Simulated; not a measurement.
# Sn2Hf2Pd2, PBE0: a self-consistent calculation at fixed positions

Program: an electronic-structure code (development build), plane waves with its own PAW datasets. The cell is strained, with displaced atoms. It was generated, and needn't be a real material.

## Input

Lengths are in Å, energies in eV and positions fractional. Keys for the starting density, mixing and convergence are left out.

```yaml
crystal:
  lattice:
    - [-3.124542, 6.23484, 3.095244]
    - [3.106078, -0.012595, 3.101969]
    - [3.101783, 3.110191, -0.0083]
  atoms:
    - { symbol: Sn, position: [0.257112, 0.758457, 0.459709] }
    - { symbol: Sn, position: [0.742446, 0.23339, 0.518342] }
    - { symbol: Hf, position: [0.017576, 0.97257, 0.006225] }
    - { symbol: Hf, position: [0.501524, 0.49325, 0.972584] }
    - { symbol: Pd, position: [0.129921, 0.364827, 0.288165] }
    - { symbol: Pd, position: [0.627754, 0.916705, 0.243371] }
kpoints:
  mp_grid: { grid: [2, 3, 3], shift: [0, 0, 0] }
magnetization:
  spin_polarized: false
scf:
  occupations: { method: fermi_dirac }
hamiltonian:
  pseudopotentials: { kind: paw }
  xc: pbe0
basis:
  ecutwfc: 420
```

## Result

The hybrid ran on the mesh above. Its free energy and density were then corrected to a 3×5×5 mesh, by adding the change that a PBE run showed between the two meshes.

- Free energy: -57447.2987 eV per cell, -9574.5498 eV per atom (its zero depends on the PAW datasets)
- Valence electrons: 116
- k-points at the start of the run: 10
- Spin: not polarised

Electrons near each atom are the smooth valence density's integral over a sphere (radii in Å: Sn 1.40, Hf 1.40, Pd 1.40). The spheres may overlap, only waves up to 11 Å⁻¹ are summed, and the values aren't ionic charges.

| Atom | Electrons |
|---|---|
| Sn 1 | 12.61 |
| Sn 2 | 12.54 |
| Hf 3 | 23.93 |
| Hf 4 | 23.98 |
| Pd 5 | 17.86 |
| Pd 6 | 17.84 |

Long-wave Fourier components of the smooth valence density, as the integral over the cell of the density times exp(-iG·r), in electrons:

| h k l | d, Å | Re | Im |
|---|---|---|---|
| 1 0 0 | 7.187 | -1.47 | -2.54 |
| 1 0 1 | 3.757 | -5.09 | -3.15 |
| 0 1 0 | 3.750 | 4.01 | -0.84 |
| 0 1 1 | 3.742 | 1.78 | -1.74 |
| 1 -1 0 | 3.599 | 16.8 | 20.1 |
| 2 0 0 | 3.594 | 18.0 | -31.1 |
| 0 0 1 | 3.592 | 17.1 | -24.8 |
| 1 1 1 | 3.579 | 25.2 | 28.3 |
| 2 0 1 | 3.117 | 27.9 | 2.84 |
| 1 -1 -1 | 3.108 | 27.4 | -13.9 |
| 1 1 0 | 3.104 | 28.5 | 5.04 |
| 2 -1 0 | 2.863 | 1.90 | -8.06 |
| 1 0 -1 | 2.853 | 1.55 | 3.56 |
| 2 1 1 | 2.847 | -0.07 | -4.60 |

This state isn't known to be the ground state.
